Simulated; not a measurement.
# SrHGeGa, PBE: a self-consistent calculation at fixed positions

Program: an electronic-structure code (development build), plane waves with its own PAW datasets. The cell matches entry 4124013 of the Crystallography Open Database, at 0.970 times its volume per atom.

## Input

Lengths are in Å, energies in eV and positions fractional. Keys for the starting density, mixing and convergence are left out.

```yaml
crystal:
  lattice:
    - [4.179795, 0.0, 0.0]
    - [-2.089898, 3.619813, 0.0]
    - [0.0, 0.0, 4.91931]
  atoms:
    - { symbol: Sr, position: [0.0, 0.0, 0.0] }
    - { symbol: H, position: [0.6667, 0.3333, 0.9056] }
    - { symbol: Ge, position: [0.3333, 0.6667, 0.4402] }
    - { symbol: Ga, position: [0.6667, 0.3333, 0.5585] }
kpoints:
  mp_grid: { grid: [5, 5, 4], shift: [0.0, 0.0, 0.5] }
magnetization:
  spin_polarized: false
scf:
  occupations: { method: fermi_dirac }
  lower_state_search: "off"
hamiltonian:
  pseudopotentials: { kind: paw }
  xc: pbe
basis:
  ecutwfc: 420
```

## Result

- Free energy: -11639.9422 eV per cell, -2909.9855 eV per atom (its zero depends on the PAW datasets)
- Energy extrapolated to zero smearing: -11639.9411 eV per cell
- Valence electrons: 38
- k-points at the start of the run: 30
- Spin: not polarised

Electrons near each atom are the smooth valence density's integral over a sphere (radii in Å: Sr 1.40, H 0.66, Ge 1.40, Ga 1.40). The spheres may overlap, only waves up to 11 Å⁻¹ are summed, and the values aren't ionic charges.

| Atom | Electrons |
|---|---|
| Sr 1 | 8.08 |
| H 2 | 0.70 |
| Ge 3 | 13.15 |
| Ga 4 | 12.34 |

Long-wave Fourier components of the smooth valence density, as its integral over the cell times exp(-iG·r), in electrons:

| h k l | d, Å | Re | Im |
|---|---|---|---|
| 0 0 1 | 4.919 | -13.7 | 0.07 |
| 0 1 0 | 3.620 | -5.17 | 0.00 |
| 1 0 0 | 3.620 | -5.17 | 0.00 |
| 1 -1 0 | 3.620 | -5.18 | 0.00 |
| 0 1 1 | 2.916 | 18.9 | -1.00 |
| 0 1 -1 | 2.916 | 6.58 | -0.93 |
| 1 0 1 | 2.916 | 6.58 | 0.93 |
| 1 0 -1 | 2.916 | 18.9 | 1.00 |
| 1 -1 1 | 2.916 | 19.0 | -1.00 |
| 1 -1 -1 | 2.916 | 6.59 | -0.93 |
| 0 0 2 | 2.460 | 15.9 | 0.95 |
| 1 1 0 | 2.090 | 17.7 | 0.00 |
| 1 -2 0 | 2.090 | 17.7 | 0.00 |
| 2 -1 0 | 2.090 | 17.7 | 0.00 |

This state isn't known to be the ground state.
